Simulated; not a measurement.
# YPd2Sn, HSE06: a self-consistent calculation at fixed positions

Program: an electronic-structure code (development build), plane waves with its own PAW datasets. The cell is strained, with displaced atoms. It was generated, and needn't be a real material.

## Input

Lengths are in Å, energies in eV and positions fractional. Keys for the starting density, mixing and convergence are left out.

```yaml
crystal:
  lattice:
    - [-0.000331, 3.368402, 3.364418]
    - [3.36999, -0.004734, 3.368822]
    - [3.364891, 3.367707, 0.000365]
  atoms:
    - { symbol: "Y", position: [0.513249, 0.501408, 0.493771] }
    - { symbol: Pd, position: [0.252944, 0.236763, 0.26238] }
    - { symbol: Pd, position: [0.741803, 0.753105, 0.75458] }
    - { symbol: Sn, position: [0.011014, 0.003287, 0.00082] }
kpoints:
  mp_grid: { grid: [3, 3, 3], shift: [0, 0, 0] }
magnetization:
  spin_polarized: false
scf:
  occupations: { method: fermi_dirac, width: 0.0151 }
hamiltonian:
  pseudopotentials: { kind: paw }
  xc: hse06
basis:
  ecutwfc: 420
```

## Result

The hybrid ran on the mesh above. Its free energy and density were then corrected to a 5×5×5 mesh, by adding the change that a PBE run showed between the two meshes.

- Free energy: -23834.1316 eV per cell, -5958.5329 eV per atom (its zero depends on the PAW datasets)
- Valence electrons: 61
- k-points at the start of the run: 14
- Spin: not polarised

Electrons near each atom are the smooth valence density's integral over a sphere (radii in Å: Y 1.40, Pd 1.40, Sn 1.40). The spheres may overlap, only waves up to 11 Å⁻¹ are summed, and the values aren't ionic charges.

| Atom | Electrons |
|---|---|
| Y 1 | 8.91 |
| Pd 2 | 17.38 |
| Pd 3 | 17.38 |
| Sn 4 | 12.32 |

Long-wave Fourier components of the smooth valence density, as the integral over the cell of the density times exp(-iG·r), in electrons:

| h k l | d, Å | Re | Im |
|---|---|---|---|
| 0 1 0 | 3.895 | 4.59 | -0.10 |
| 1 0 0 | 3.888 | 2.17 | -0.13 |
| 1 1 1 | 3.887 | 3.34 | -0.58 |
| 0 0 1 | 3.887 | 2.47 | -0.29 |
| 1 0 1 | 3.370 | -10.6 | 0.00 |
| 0 1 1 | 3.368 | -10.6 | 0.50 |
| 1 1 0 | 3.366 | -10.6 | -2.60 |
| 1 -1 0 | 2.384 | 28.9 | -0.88 |
| 0 1 -1 | 2.383 | 28.9 | 1.31 |
| 1 2 1 | 2.382 | 28.9 | -0.47 |
| 2 1 1 | 2.380 | 28.8 | -1.34 |
| 1 1 2 | 2.380 | 28.8 | -1.78 |
| 1 0 -1 | 2.379 | 28.8 | 0.44 |
| 1 -1 1 | 2.034 | 0.74 | -0.06 |

This state isn't known to be the ground state.
